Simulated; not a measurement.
# GeLa, a composed functional: a self-consistent calculation at fixed positions

Program: an electronic-structure code (development build), plane waves with its own PAW datasets. The cell is a known structure type with other elements put in, at an estimated volume. It was generated, and needn't be a real material.

## Input

Lengths are in Å, energies in eV and positions fractional. Keys for the starting density, mixing and convergence are left out.

```yaml
crystal:
  lattice:
    - [0.0, 3.057585, 3.057585]
    - [3.057585, 0.0, 3.057585]
    - [3.057585, 3.057585, 0.0]
  atoms:
    - { symbol: Ge, position: [0.0, 0.0, 0.0] }
    - { symbol: La, position: [0.5, 0.5, 0.5] }
kpoints:
  mp_grid: { grid: [5, 5, 5], shift: [0.0, 0.0, 0.0] }
magnetization:
  spin_polarized: false
scf:
  occupations: { method: fermi_dirac }
  lower_state_search: "off"
hamiltonian:
  pseudopotentials: { kind: paw }
  xc:
    exchange: { pbe: { weight: 1.0, kappa: 1.289, mu: 0.2226 } }
    correlation: pbesol
basis:
  ecutwfc: 420
```

## Result

- Free energy: -10579.6512 eV per cell, -5289.8256 eV per atom (its zero depends on the PAW datasets)
- Energy extrapolated to zero smearing: -10579.6120 eV per cell
- Valence electrons: 25
- k-points at the start of the run: 10
- Spin: not polarised

Electrons near each atom are the smooth valence density's integral over a sphere (radii in Å: Ge 1.40, La 1.40). The spheres may overlap, only waves up to 11 Å⁻¹ are summed, and the values aren't ionic charges.

| Atom | Electrons |
|---|---|
| Ge 1 | 12.92 |
| La 2 | 8.23 |

Long-wave Fourier components of the smooth valence density, as the integral over the cell of the density times exp(-iG·r), in electrons:

| h k l | d, Å | Re | Im |
|---|---|---|---|
| 0 0 1 | 3.531 | 5.49 | 0.00 |
| 0 1 0 | 3.531 | 5.49 | 0.00 |
| 1 0 0 | 3.531 | 5.49 | 0.00 |
| 1 1 1 | 3.531 | 5.49 | 0.00 |
| 0 1 1 | 3.058 | 13.9 | 0.00 |
| 1 0 1 | 3.058 | 13.9 | 0.00 |
| 1 1 0 | 3.058 | 13.9 | 0.00 |
| 0 1 -1 | 2.162 | 9.59 | 0.00 |
| 1 0 -1 | 2.162 | 9.59 | 0.00 |
| 1 1 2 | 2.162 | 9.59 | 0.00 |
| 1 2 1 | 2.162 | 9.59 | 0.00 |
| 1 -1 0 | 2.162 | 9.59 | 0.00 |
| 2 1 1 | 2.162 | 9.59 | 0.00 |
| 0 1 2 | 1.844 | 5.76 | 0.00 |

This state isn't known to be the ground state.
